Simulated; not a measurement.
# Ba2Na2O6B2, r2SCAN: a self-consistent calculation at fixed positions

Program: an electronic-structure code (development build), plane waves with its own PAW datasets. The cell is strained, with displaced atoms. It was generated, and needn't be a real material.

## Input

Lengths are in Å, energies in eV and positions fractional. Keys for the starting density, mixing and convergence are left out.

```yaml
crystal:
  lattice:
    - [4.908724, 2.633638, 0.025215]
    - [5.087043, -2.940441, 0.138879]
    - [0.889071, 0.094377, -5.905668]
  atoms:
    - { symbol: Ba, position: [0.649668, 0.650781, 0.284398] }
    - { symbol: Ba, position: [0.317903, 0.371262, 0.72983] }
    - { symbol: Na, position: [0.011744, 0.976251, 0.967942] }
    - { symbol: Na, position: [0.971162, 0.040727, 0.487317] }
    - { symbol: O, position: [0.77636, 0.789672, 0.821567] }
    - { symbol: O, position: [0.196224, 0.186612, 0.175899] }
    - { symbol: O, position: [0.774354, 0.438707, 0.683878] }
    - { symbol: O, position: [0.603955, 0.164994, 0.301798] }
    - { symbol: O, position: [0.173133, 0.621275, 0.283296] }
    - { symbol: O, position: [0.41594, 0.807291, 0.704249] }
    - { symbol: B, position: [0.659233, 0.677109, 0.746461] }
    - { symbol: B, position: [0.324563, 0.327382, 0.275107] }
kpoints:
  mp_grid: { grid: [4, 4, 3], shift: [0.5, 0.5, 0.5] }
magnetization:
  spin_polarized: false
scf:
  occupations: { method: gaussian, width: 0.0691 }
  lower_state_search: "off"
hamiltonian:
  pseudopotentials: { kind: paw }
  xc: r2scan
basis:
  ecutwfc: 500
```

## Result

- Free energy: -18644.6003 eV per cell, -1553.7167 eV per atom (its zero depends on the PAW datasets)
- Energy extrapolated to zero smearing: -18644.6003 eV per cell
- Valence electrons: 80
- k-points at the start of the run: 24
- Spin: not polarised

Electrons near each atom are the smooth valence density's integral over a sphere (radii in Å: Ba 1.40, Na 1.40, O 0.95, B 1.15). The spheres may overlap, only waves up to 11 Å⁻¹ are summed, and the values aren't ionic charges.

| Atom | Electrons |
|---|---|
| Ba 1 | 7.41 |
| Ba 2 | 7.38 |
| Na 3 | 8.31 |
| Na 4 | 8.43 |
| O 5 | 5.97 |
| O 6 | 5.73 |
| O 7 | 6.02 |
| O 8 | 5.89 |
| O 9 | 5.78 |
| O 10 | 6.09 |
| B 11 | 7.31 |
| B 12 | 4.61 |

Long-wave Fourier components of the smooth valence density, as its integral over the cell times exp(-iG·r), in electrons:

| h k l | d, Å | Re | Im |
|---|---|---|---|
| 0 0 1 | 5.916 | -4.92 | 0.85 |
| 0 1 0 | 4.995 | 4.41 | 2.29 |
| 1 1 0 | 4.946 | 4.02 | -1.87 |
| 1 0 0 | 4.714 | 4.19 | 1.51 |
| 1 1 1 | 4.073 | 2.85 | 1.24 |
| 0 1 1 | 3.878 | -3.99 | 1.03 |
| 1 0 1 | 3.876 | -2.76 | -4.58 |
| 0 1 -1 | 3.758 | 12.2 | 4.58 |
| 1 1 -1 | 3.566 | -12.3 | 1.74 |
| 1 0 -1 | 3.523 | 10.8 | -1.93 |
| 0 0 2 | 2.958 | -16.3 | 3.18 |
| 1 2 0 | 2.925 | 16.1 | -0.18 |
| 1 -1 0 | 2.781 | 14.7 | 1.28 |
| 2 1 0 | 2.756 | 16.9 | 1.46 |

This state isn't known to be the ground state.
